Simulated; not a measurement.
# TbRhIn5, PBE: a self-consistent calculation at fixed positions

Program: an electronic-structure code (development build), plane waves with its own PAW datasets. The cell is strained, with displaced atoms. It was generated, and needn't be a real material.

## Input

Lengths are in Å, energies in eV and positions fractional. Keys for the starting density, mixing and convergence are left out.

```yaml
crystal:
  lattice:
    - [4.621052, 0.002985, -0.003437]
    - [0.002985, 4.638255, -0.002887]
    - [-0.005557, -0.004668, 7.572583]
  atoms:
    - { symbol: Tb, position: [0.013674, 0.981282, 0.019195] }
    - { symbol: Rh, position: [0.99854, 0.018813, 0.491684] }
    - { symbol: In, position: [0.537846, 0.51259, 0.987302] }
    - { symbol: In, position: [0.020091, 0.491764, 0.338521] }
    - { symbol: In, position: [0.50462, 0.016191, 0.301873] }
    - { symbol: In, position: [0.985006, 0.496438, 0.677145] }
    - { symbol: In, position: [0.517404, 0.985999, 0.691201] }
kpoints:
  mp_grid: { grid: [4, 4, 3], shift: [0.0, 0.5, 0.0] }
magnetization:
  spin_polarized: false
scf:
  occupations: { method: fermi_dirac }
  lower_state_search: "off"
hamiltonian:
  pseudopotentials: { kind: paw }
  xc: pbe
basis:
  ecutwfc: 420
```

## Result

- Free energy: -44333.0234 eV per cell, -6333.2891 eV per atom (its zero depends on the PAW datasets)
- Energy extrapolated to zero smearing: -44332.5892 eV per cell
- Valence electrons: 101
- k-points at the start of the run: 24
- Spin: not polarised

Electrons near each atom are the smooth valence density's integral over a sphere (radii in Å: Tb 1.40, Rh 1.40, In 1.40). The spheres may overlap, only waves up to 11 Å⁻¹ are summed, and the values aren't ionic charges.

| Atom | Electrons |
|---|---|
| Tb 1 | 16.88 |
| Rh 2 | 16.48 |
| In 3 | 11.46 |
| In 4 | 11.69 |
| In 5 | 11.56 |
| In 6 | 11.61 |
| In 7 | 11.51 |

Long-wave Fourier components of the smooth valence density, as the integral over the cell of the density times exp(-iG·r), in electrons:

| h k l | d, Å | Re | Im |
|---|---|---|---|
| 0 0 1 | 7.573 | -6.23 | -1.60 |
| 0 1 0 | 4.638 | 18.7 | 0.03 |
| 1 0 0 | 4.621 | 19.1 | 2.28 |
| 0 1 -1 | 3.958 | -3.93 | 7.93 |
| 0 1 1 | 3.953 | -7.53 | 0.59 |
| 1 0 -1 | 3.947 | -8.12 | 3.07 |
| 1 0 1 | 3.942 | -13.6 | -1.77 |
| 0 0 2 | 3.786 | 11.4 | -0.19 |
| 1 1 0 | 3.276 | -0.90 | -2.49 |
| 1 -1 0 | 3.272 | -0.68 | -0.45 |
| 1 1 -1 | 3.009 | 18.2 | 0.59 |
| 1 1 1 | 3.004 | 22.6 | -2.75 |
| 1 -1 -1 | 3.003 | 20.8 | -4.18 |
| 1 -1 1 | 3.003 | 20.0 | -7.29 |

This state isn't known to be the ground state. Spin polarisation was switched off, and a magnetic state may lie much lower.
